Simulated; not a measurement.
# YV2O8K3, r2SCAN: a self-consistent calculation at fixed positions

Program: an electronic-structure code (development build), plane waves with its own PAW datasets. The cell is a slab in vacuum. It was generated, and needn't be a real material.

## Input

Lengths are in Å, energies in eV and positions fractional. Keys for the starting density, mixing and convergence are left out.

```yaml
crystal:
  lattice:
    - [6.125551, 0.0, 0.0]
    - [-2.810711, 5.109482, 0.0]
    - [0.0, 0.0, 24.55054655]
  atoms:
    - { symbol: "Y", position: [0.017785, 0.020918, 0.40627267] }
    - { symbol: V, position: [0.685979, 0.36529, 0.48026012] }
    - { symbol: V, position: [0.394151, 0.747816, 0.64089778] }
    - { symbol: O, position: [0.714212, 0.403982, 0.55144784] }
    - { symbol: O, position: [0.404053, 0.757885, 0.57149011] }
    - { symbol: O, position: [0.39182, 0.190315, 0.45852981] }
    - { symbol: O, position: [0.854482, 0.193168, 0.4559668] }
    - { symbol: O, position: [0.85773, 0.666384, 0.45755613] }
    - { symbol: O, position: [0.166911, 0.343604, 0.35004974] }
    - { symbol: O, position: [0.177719, 0.81102, 0.34622447] }
    - { symbol: O, position: [0.654242, 0.836454, 0.35051399] }
    - { symbol: K, position: [0.748048, 0.405751, 0.65377553] }
    - { symbol: K, position: [0.35833, 0.686347, 0.46678595] }
    - { symbol: K, position: [0.036207, 0.044618, 0.56475136] }
kpoints:
  mp_grid: { grid: [4, 4, 1], shift: [0.5, 0.0, 0.0] }
magnetization:
  spin_polarized: false
scf:
  occupations: { method: fermi_dirac }
  lower_state_search: "off"
hamiltonian:
  pseudopotentials: { kind: paw }
  xc: r2scan
efield:
  axis: 3
  dipole_correction: true
basis:
  ecutwfc: 500
```

## Result

- Free energy: -18862.9130 eV per cell, -1347.3509 eV per atom (its zero depends on the PAW datasets)
- Energy extrapolated to zero smearing: -18862.6985 eV per cell
- Valence electrons: 112
- k-points at the start of the run: 8
- Spin: not polarised

Electrons near each atom are the smooth valence density's integral over a sphere (radii in Å: Y 1.40, V 1.40, O 0.95, K 1.40). The spheres may overlap, only waves up to 11 Å⁻¹ are summed, and the values aren't ionic charges.

| Atom | Electrons |
|---|---|
| Y 1 | 9.03 |
| V 2 | 14.62 |
| V 3 | 12.42 |
| O 4 | 5.65 |
| O 5 | 5.60 |
| O 6 | 5.76 |
| O 7 | 5.70 |
| O 8 | 5.81 |
| O 9 | 5.28 |
| O 10 | 5.18 |
| O 11 | 5.20 |
| K 12 | 7.85 |
| K 13 | 7.83 |
| K 14 | 7.78 |

Long-wave Fourier components of the smooth valence density, as its integral over the cell times exp(-iG·r), in electrons:

| h k l | d, Å | Re | Im |
|---|---|---|---|
| 0 0 1 | 24.550 | -90.6 | -3.69 |
| 0 0 2 | 12.275 | 42.2 | 7.23 |
| 0 0 3 | 8.184 | -0.28 | -10.2 |
| 0 0 4 | 6.138 | -12.5 | 12.5 |
| 1 0 0 | 5.367 | -3.64 | 4.76 |
| 1 0 1 | 5.243 | -0.84 | -18.3 |
| 1 0 -1 | 5.243 | 6.31 | 5.17 |
| 1 -1 0 | 5.139 | -7.06 | -0.89 |
| 0 1 0 | 5.109 | -2.49 | 4.26 |
| 1 -1 1 | 5.030 | 5.94 | -7.59 |
| 1 -1 -1 | 5.030 | 3.52 | 15.5 |
| 0 1 1 | 5.002 | -0.90 | -8.04 |
| 0 1 -1 | 5.002 | 5.54 | 8.34 |
| 1 0 2 | 4.918 | 1.25 | 26.0 |

This state isn't known to be the ground state.
